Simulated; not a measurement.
# Sc2Ge2Au2, PBE: a self-consistent calculation at fixed positions

Program: an electronic-structure code (development build), plane waves with its own PAW datasets. The cell is strained, with displaced atoms. It was generated, and needn't be a real material.

## Input

Lengths are in Å, energies in eV and positions fractional. Keys for the starting density, mixing and convergence are left out.

```yaml
crystal:
  lattice:
    - [2.14096, 3.694563, -0.046695]
    - [-2.240632, 3.752108, -0.105351]
    - [0.093206, -0.13949, 6.893964]
  atoms:
    - { symbol: Sc, position: [0.9312, 0.036504, 0.986791] }
    - { symbol: Sc, position: [0.00604, 0.01152, 0.504162] }
    - { symbol: Ge, position: [0.360664, 0.341964, 0.288964] }
    - { symbol: Ge, position: [0.640404, 0.677392, 0.803866] }
    - { symbol: Au, position: [0.346366, 0.314395, 0.695998] }
    - { symbol: Au, position: [0.680193, 0.661737, 0.222107] }
kpoints:
  mp_grid: { grid: [5, 5, 3], shift: [0.5, 0.0, 0.0] }
magnetization:
  spin_polarized: false
scf:
  occupations: { method: fermi_dirac }
  lower_state_search: "off"
hamiltonian:
  pseudopotentials: { kind: paw }
  xc: pbe
basis:
  ecutwfc: 420
```

## Result

- Free energy: -39164.1993 eV per cell, -6527.3665 eV per atom (its zero depends on the PAW datasets)
- Energy extrapolated to zero smearing: -39164.1732 eV per cell
- Valence electrons: 88
- k-points at the start of the run: 38
- Spin: not polarised

Electrons near each atom are the smooth valence density's integral over a sphere (radii in Å: Sc 1.40, Ge 1.40, Au 1.40). The spheres may overlap, only waves up to 11 Å⁻¹ are summed, and the values aren't ionic charges.

| Atom | Electrons |
|---|---|
| Sc 1 | 9.52 |
| Sc 2 | 9.55 |
| Ge 3 | 13.18 |
| Ge 4 | 13.14 |
| Au 5 | 18.09 |
| Au 6 | 18.07 |

Long-wave Fourier components of the smooth valence density, as the integral over the cell of the density times exp(-iG·r), in electrons:

| h k l | d, Å | Re | Im |
|---|---|---|---|
| 0 0 1 | 6.888 | -1.61 | -0.01 |
| 0 1 0 | 3.817 | -8.79 | -2.57 |
| 1 0 0 | 3.732 | -13.3 | 4.08 |
| 1 1 0 | 3.720 | -7.87 | 1.30 |
| 0 0 2 | 3.444 | -25.7 | -0.41 |
| 0 1 -1 | 3.402 | -4.85 | 6.16 |
| 1 1 -1 | 3.329 | 2.71 | -8.91 |
| 1 0 1 | 3.284 | 6.07 | 12.5 |
| 0 1 1 | 3.279 | 4.89 | 13.6 |
| 1 0 -1 | 3.279 | -5.53 | 13.6 |
| 1 1 1 | 3.220 | -2.05 | -8.50 |
| 0 1 -2 | 2.614 | 30.6 | -2.32 |
| 1 1 -2 | 2.579 | 21.8 | -1.71 |
| 1 0 2 | 2.534 | 24.1 | -0.02 |

This state isn't known to be the ground state.
